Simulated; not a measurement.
# CrK3Cl8, a composed functional: a self-consistent calculation at fixed positions

Program: an electronic-structure code (development build), plane waves with its own PAW datasets. The cell is a known structure type with other elements put in, then strained and with its atoms displaced. It was generated, and needn't be a real material.

## Input

Lengths are in Å, energies in eV and positions fractional. Keys for the starting density, mixing and convergence are left out.

```yaml
crystal:
  lattice:
    - [-4.052066, 3.99971, 4.517261]
    - [4.027088, -4.056228, 4.545138]
    - [4.053776, 4.057938, -4.567215]
  atoms:
    - { symbol: Cr, position: [0.003687, 0.99733, 0.993192] }
    - { symbol: K, position: [0.499793, 0.502637, 0.007035] }
    - { symbol: K, position: [0.757451, 0.257817, 0.498128] }
    - { symbol: K, position: [0.241033, 0.745008, 0.491132] }
    - { symbol: Cl, position: [0.324748, 0.312082, 0.273707] }
    - { symbol: Cl, position: [0.682429, 0.94196, 0.990685] }
    - { symbol: Cl, position: [0.054146, 0.055383, 0.750609] }
    - { symbol: Cl, position: [0.953429, 0.673458, 0.000183] }
    - { symbol: Cl, position: [0.203323, 0.218049, 0.41379] }
    - { symbol: Cl, position: [0.782148, 0.195554, 0.003358] }
    - { symbol: Cl, position: [0.813471, 0.808383, 0.593081] }
    - { symbol: Cl, position: [0.186624, 0.777849, 0.998702] }
kpoints:
  mp_grid: { grid: [3, 3, 3], shift: [0.0, 0.0, 0.5] }
magnetization:
  spin_polarized: false
scf:
  occupations: { method: fermi_dirac, width: 0.0577 }
  lower_state_search: "off"
hamiltonian:
  pseudopotentials: { kind: paw }
  xc: { exchange: r2scan, correlation: pbesol }
basis:
  ecutwfc: 500
```

## Result

- Free energy: -16705.1975 eV per cell, -1392.0998 eV per atom (its zero depends on the PAW datasets)
- Energy extrapolated to zero smearing: -16705.1467 eV per cell
- Valence electrons: 97
- k-points at the start of the run: 14
- Spin: not polarised

Electrons near each atom are the smooth valence density's integral over a sphere (radii in Å: Cr 1.40, K 1.40, Cl 1.28). The spheres may overlap, only waves up to 11 Å⁻¹ are summed, and the values aren't ionic charges.

| Atom | Electrons |
|---|---|
| Cr 1 | 14.31 |
| K 2 | 7.85 |
| K 3 | 7.81 |
| K 4 | 7.81 |
| Cl 5 | 6.88 |
| Cl 6 | 6.92 |
| Cl 7 | 7.08 |
| Cl 8 | 7.06 |
| Cl 9 | 6.80 |
| Cl 10 | 6.85 |
| Cl 11 | 6.97 |
| Cl 12 | 7.03 |

Long-wave Fourier components of the smooth valence density, as its integral over the cell times exp(-iG·r), in electrons:

| h k l | d, Å | Re | Im |
|---|---|---|---|
| 0 1 -1 | 6.059 | 18.4 | -0.45 |
| 1 0 -1 | 6.048 | 17.5 | -1.03 |
| 0 1 0 | 6.015 | 16.7 | 0.03 |
| 1 0 0 | 5.984 | 19.2 | -0.31 |
| 0 0 1 | 5.707 | 17.7 | 0.18 |
| 1 -1 0 | 5.705 | 17.2 | -0.63 |
| 1 1 -1 | 4.531 | 11.2 | 0.50 |
| 1 -1 -1 | 4.040 | 11.9 | -1.23 |
| 1 -1 1 | 4.029 | 11.3 | 0.49 |
| 1 1 -2 | 3.571 | 23.0 | 7.34 |
| 0 2 -1 | 3.557 | 24.4 | -10.3 |
| 2 0 -1 | 3.539 | 23.7 | -9.65 |
| 1 1 0 | 3.527 | 23.5 | 8.39 |
| 1 0 -2 | 3.368 | 0.68 | 8.90 |

This state isn't known to be the ground state.
